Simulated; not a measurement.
# O8InW2Cs, a composed functional: a self-consistent calculation at fixed positions

Program: an electronic-structure code (development build), plane waves with its own PAW datasets. The cell is a known structure type with other elements put in, at an estimated volume. It was generated, and needn't be a real material.

## Input

Lengths are in Å, energies in eV and positions fractional. Keys for the starting density, mixing and convergence are left out.

```yaml
crystal:
  lattice:
    - [5.94850834, 0.0, 0.0]
    - [-2.97425417, 5.15156081, 0.0]
    - [0.0, 0.0, 7.73917175]
  atoms:
    - { symbol: O, position: [0.3333, 0.6667, 0.5] }
    - { symbol: O, position: [0.6667, 0.3333, 0.5] }
    - { symbol: In, position: [0.0, 0.0, 0.0] }
    - { symbol: W, position: [0.3333, 0.6667, 0.244] }
    - { symbol: W, position: [0.6667, 0.3333, 0.756] }
    - { symbol: O, position: [0.16, 0.84, 0.19] }
    - { symbol: O, position: [0.16, 0.32, 0.19] }
    - { symbol: O, position: [0.68, 0.84, 0.19] }
    - { symbol: O, position: [0.84, 0.16, 0.81] }
    - { symbol: O, position: [0.32, 0.16, 0.81] }
    - { symbol: O, position: [0.84, 0.68, 0.81] }
    - { symbol: Cs, position: [0.0, 0.0, 0.5] }
kpoints:
  mp_grid: { grid: [4, 4, 3], shift: [0.0, 0.0, 0.5] }
magnetization:
  spin_polarized: false
scf:
  occupations: { method: cold, width: 0.0228 }
  lower_state_search: "off"
hamiltonian:
  pseudopotentials: { kind: paw }
  xc:
    exchange: { pbe: { weight: 1.0, kappa: 0.782, mu: 0.2089 } }
    correlation: lyp
basis:
  ecutwfc: 420
```

## Result

- Free energy: -36495.2506 eV per cell, -3041.2709 eV per atom (its zero depends on the PAW datasets)
- Energy extrapolated to zero smearing: -36495.2506 eV per cell
- Valence electrons: 98
- k-points at the start of the run: 17
- Spin: not polarised

Electrons near each atom are the smooth valence density's integral over a sphere (radii in Å: O 0.95, In 1.40, W 1.40, Cs 1.40). The spheres may overlap, only waves up to 11 Å⁻¹ are summed, and the values aren't ionic charges.

| Atom | Electrons |
|---|---|
| O 1 | 5.48 |
| O 2 | 5.48 |
| In 3 | 11.36 |
| W 4 | 13.20 |
| W 5 | 13.20 |
| O 6 | 5.71 |
| O 7 | 5.71 |
| O 8 | 5.71 |
| O 9 | 5.71 |
| O 10 | 5.71 |
| O 11 | 5.71 |
| Cs 12 | 6.73 |

Long-wave Fourier components of the smooth valence density, as the integral over the cell of the density times exp(-iG·r), in electrons:

| h k l | d, Å | Re | Im |
|---|---|---|---|
| 0 0 1 | 7.739 | 6.00 | 0.00 |
| 0 1 0 | 5.152 | 7.23 | 0.00 |
| 1 0 0 | 5.152 | 7.23 | 0.00 |
| 1 -1 0 | 5.152 | 7.21 | 0.00 |
| 0 1 1 | 4.288 | 35.9 | 0.00 |
| 0 1 -1 | 4.288 | -12.4 | 0.00 |
| 1 0 1 | 4.288 | -12.4 | 0.00 |
| 1 0 -1 | 4.288 | 35.9 | 0.00 |
| 1 -1 1 | 4.288 | 35.9 | 0.00 |
| 1 -1 -1 | 4.288 | -12.4 | 0.00 |
| 0 0 2 | 3.870 | -16.4 | 0.00 |
| 0 1 2 | 3.094 | 15.2 | 0.00 |
| 0 1 -2 | 3.094 | 3.45 | 0.00 |
| 1 0 2 | 3.094 | 3.45 | 0.00 |

This state isn't known to be the ground state.
